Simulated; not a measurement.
# Li4Ge2Tb, a composed functional: a self-consistent calculation at fixed positions

Program: an electronic-structure code (development build), plane waves with its own PAW datasets. The cell is a known structure type with other elements put in, then strained and with its atoms displaced. It was generated, and needn't be a real material.

## Input

Lengths are in Å, energies in eV and positions fractional. Keys for the starting density, mixing and convergence are left out.

```yaml
crystal:
  lattice:
    - [4.94292, 0.042271, 0.125537]
    - [-2.434852, 4.383853, -0.046558]
    - [-2.298102, 1.471223, 6.335146]
  atoms:
    - { symbol: Li, position: [0.832745, 0.220204, 0.35806] }
    - { symbol: Li, position: [0.268533, 0.826655, 0.656525] }
    - { symbol: Li, position: [0.950668, 0.139348, 0.773415] }
    - { symbol: Li, position: [0.045604, 0.936097, 0.272597] }
    - { symbol: Ge, position: [0.640237, 0.334257, 0.898416] }
    - { symbol: Ge, position: [0.309904, 0.570548, 0.064217] }
    - { symbol: Tb, position: [0.527493, 0.559105, 0.504526] }
kpoints:
  mp_grid: { grid: [4, 4, 3], shift: [0.0, 0.0, 0.5] }
magnetization:
  spin_polarized: false
scf:
  occupations: { method: fermi_dirac }
  lower_state_search: "off"
hamiltonian:
  pseudopotentials: { kind: paw }
  xc: { exchange: { pbe: 0.89, rpbe: 0.11 }, correlation: lyp }
basis:
  ecutwfc: 420
```

## Result

- Free energy: -19341.2492 eV per cell, -2763.0356 eV per atom (its zero depends on the PAW datasets)
- Energy extrapolated to zero smearing: -19340.9666 eV per cell
- Valence electrons: 59
- k-points at the start of the run: 26
- Spin: not polarised

Electrons near each atom are the smooth valence density's integral over a sphere (radii in Å: Li 1.40, Ge 1.40, Tb 1.40). The spheres may overlap, only waves up to 11 Å⁻¹ are summed, and the values aren't ionic charges.

| Atom | Electrons |
|---|---|
| Li 1 | 2.70 |
| Li 2 | 2.75 |
| Li 3 | 2.65 |
| Li 4 | 2.64 |
| Ge 5 | 12.82 |
| Ge 6 | 12.71 |
| Tb 7 | 17.02 |

Long-wave Fourier components of the smooth valence density, as its integral over the cell times exp(-iG·r), in electrons:

| h k l | d, Å | Re | Im |
|---|---|---|---|
| 0 0 1 | 6.386 | 2.15 | 3.24 |
| 0 1 0 | 4.286 | -24.7 | -0.86 |
| 1 0 0 | 4.275 | -20.6 | 0.40 |
| 1 -1 -1 | 4.139 | -24.8 | 2.04 |
| 0 1 1 | 4.012 | 4.97 | -8.32 |
| 1 -1 0 | 3.966 | 7.83 | 4.61 |
| 1 0 -1 | 3.883 | 10.8 | -0.72 |
| 1 0 1 | 3.294 | -3.74 | -8.06 |
| 0 1 -1 | 3.231 | -7.96 | -7.67 |
| 0 0 2 | 3.193 | 17.1 | 2.82 |
| 1 -1 -2 | 3.128 | -5.01 | 8.59 |
| 1 -1 1 | 2.913 | -5.01 | -3.08 |
| 0 1 2 | 2.901 | -6.50 | 7.59 |
| 1 0 -2 | 2.806 | -2.15 | -1.14 |

This state isn't known to be the ground state.
